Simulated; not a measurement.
# Ir2Br6, PBEsol: a self-consistent calculation at fixed positions

Program: an electronic-structure code (development build), plane waves with its own PAW datasets. The cell is a known structure type with other elements put in, then strained and with its atoms displaced. It was generated, and needn't be a real material.

## Input

Lengths are in Å, energies in eV and positions fractional. Keys for the starting density, mixing and convergence are left out.

```yaml
crystal:
  lattice:
    - [6.353221, -0.285111, 0.036922]
    - [-3.423524, 5.646411, -0.073634]
    - [0.033345, -0.057537, 6.008304]
  atoms:
    - { symbol: Ir, position: [0.984409, 0.979275, 0.010466] }
    - { symbol: Ir, position: [0.966674, 0.981145, 0.498072] }
    - { symbol: Br, position: [0.288458, 0.316109, 0.233013] }
    - { symbol: Br, position: [0.016305, 0.323097, 0.7348] }
    - { symbol: Br, position: [0.699493, 0.00889, 0.23539] }
    - { symbol: Br, position: [0.653484, 0.680096, 0.773333] }
    - { symbol: Br, position: [0.000815, 0.678771, 0.260836] }
    - { symbol: Br, position: [0.309947, 0.030308, 0.739547] }
kpoints:
  mp_grid: { grid: [4, 4, 3], shift: [0.0, 0.0, 0.0] }
magnetization:
  spin_polarized: false
scf:
  occupations: { method: methfessel_paxton, width: 0.0202 }
  lower_state_search: "off"
hamiltonian:
  pseudopotentials: { kind: paw }
  xc: pbesol
basis:
  ecutwfc: 420
```

## Result

- Free energy: -40017.4773 eV per cell, -5002.1847 eV per atom (its zero depends on the PAW datasets)
- Energy extrapolated to zero smearing: -40017.4773 eV per cell
- Valence electrons: 76
- k-points at the start of the run: 26
- Spin: not polarised

Electrons near each atom are the smooth valence density's integral over a sphere (radii in Å: Ir 1.40, Br 1.40). The spheres may overlap, only waves up to 11 Å⁻¹ are summed, and the values aren't ionic charges.

| Atom | Electrons |
|---|---|
| Ir 1 | 16.20 |
| Ir 2 | 16.03 |
| Br 3 | 6.20 |
| Br 4 | 6.04 |
| Br 5 | 6.30 |
| Br 6 | 6.19 |
| Br 7 | 6.07 |
| Br 8 | 6.14 |

Long-wave Fourier components of the smooth valence density, as the integral over the cell of the density times exp(-iG·r), in electrons:

| h k l | d, Å | Re | Im |
|---|---|---|---|
| 0 0 1 | 6.007 | 0.60 | -1.15 |
| 1 -1 0 | 5.711 | 32.2 | 2.57 |
| 0 1 0 | 5.487 | 29.7 | 2.20 |
| 1 0 0 | 5.285 | 30.3 | 3.06 |
| 1 -1 1 | 4.179 | 1.64 | -0.70 |
| 1 -1 -1 | 4.101 | 0.91 | -0.97 |
| 0 1 -1 | 4.090 | -0.70 | 1.56 |
| 0 1 1 | 4.014 | 0.55 | -0.70 |
| 1 0 -1 | 3.969 | -1.84 | 1.94 |
| 1 0 1 | 3.966 | -0.05 | -3.20 |
| 1 -2 0 | 3.298 | 13.1 | -2.46 |
| 2 -1 0 | 3.167 | 10.9 | 2.84 |
| 1 1 0 | 3.051 | 10.6 | 5.16 |
| 0 0 2 | 3.004 | 2.99 | -1.93 |

This state isn't known to be the ground state.
